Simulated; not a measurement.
# Ge4Ta2Ca2, r2SCAN: a self-consistent calculation at fixed positions

Program: an electronic-structure code (development build), plane waves with its own PAW datasets. The cell is a known structure type with other elements put in, at an estimated volume. It was generated, and needn't be a real material.

## Input

Lengths are in Å, energies in eV and positions fractional. Keys for the starting density, mixing and convergence are left out.

```yaml
crystal:
  lattice:
    - [4.258483, 0.0, 0.0]
    - [2.129241, -5.01481, 0.0]
    - [0.0, 0.0, -7.089135]
  atoms:
    - { symbol: Ge, position: [0.36418, 0.27164, 0.94871] }
    - { symbol: Ge, position: [0.63582, 0.72836, 0.44871] }
    - { symbol: Ge, position: [0.63582, 0.72836, 0.05129] }
    - { symbol: Ge, position: [0.36418, 0.27164, 0.55129] }
    - { symbol: Ta, position: [0.78843, 0.42314, 0.75] }
    - { symbol: Ta, position: [0.21157, 0.57686, 0.25] }
    - { symbol: Ca, position: [0.07451, 0.85098, 0.75] }
    - { symbol: Ca, position: [0.92549, 0.14902, 0.25] }
kpoints:
  mp_grid: { grid: [5, 4, 3], shift: [0.5, 0.0, 0.0] }
magnetization:
  spin_polarized: false
scf:
  occupations: { method: fermi_dirac }
  lower_state_search: "off"
hamiltonian:
  pseudopotentials: { kind: paw }
  xc: r2scan
basis:
  ecutwfc: 500
```

## Result

- Free energy: -40743.7214 eV per cell, -5092.9652 eV per atom (its zero depends on the PAW datasets)
- Energy extrapolated to zero smearing: -40743.6418 eV per cell
- Valence electrons: 102
- k-points at the start of the run: 22
- Spin: not polarised

Electrons near each atom are the smooth valence density's integral over a sphere (radii in Å: Ge 1.40, Ta 1.40, Ca 1.40). The spheres may overlap, only waves up to 11 Å⁻¹ are summed, and the values aren't ionic charges.

| Atom | Electrons |
|---|---|
| Ge 1 | 13.20 |
| Ge 2 | 13.20 |
| Ge 3 | 13.20 |
| Ge 4 | 13.20 |
| Ta 5 | 11.42 |
| Ta 6 | 11.42 |
| Ca 7 | 8.65 |
| Ca 8 | 8.65 |

Long-wave Fourier components of the smooth valence density, as its integral over the cell times exp(-iG·r), in electrons:

| h k l | d, Å | Re | Im |
|---|---|---|---|
| 0 1 0 | 5.015 | -14.9 | 0.00 |
| 0 1 1 | 4.094 | 11.0 | 0.00 |
| 0 1 -1 | 4.094 | -11.0 | 0.00 |
| 1 0 0 | 3.920 | -12.9 | 0.00 |
| 1 1 0 | 3.920 | -12.9 | 0.00 |
| 0 0 2 | 3.545 | 5.38 | 0.00 |
| 1 0 1 | 3.430 | 0.73 | 0.00 |
| 1 0 -1 | 3.430 | -0.73 | 0.00 |
| 1 1 1 | 3.430 | -0.73 | 0.00 |
| 1 1 -1 | 3.430 | 0.73 | 0.00 |
| 0 1 2 | 2.894 | 0.54 | 0.00 |
| 0 1 -2 | 2.894 | 0.54 | 0.00 |
| 1 2 0 | 2.630 | 24.3 | 0.00 |
| 1 -1 0 | 2.630 | 24.3 | 0.00 |

This state isn't known to be the ground state.
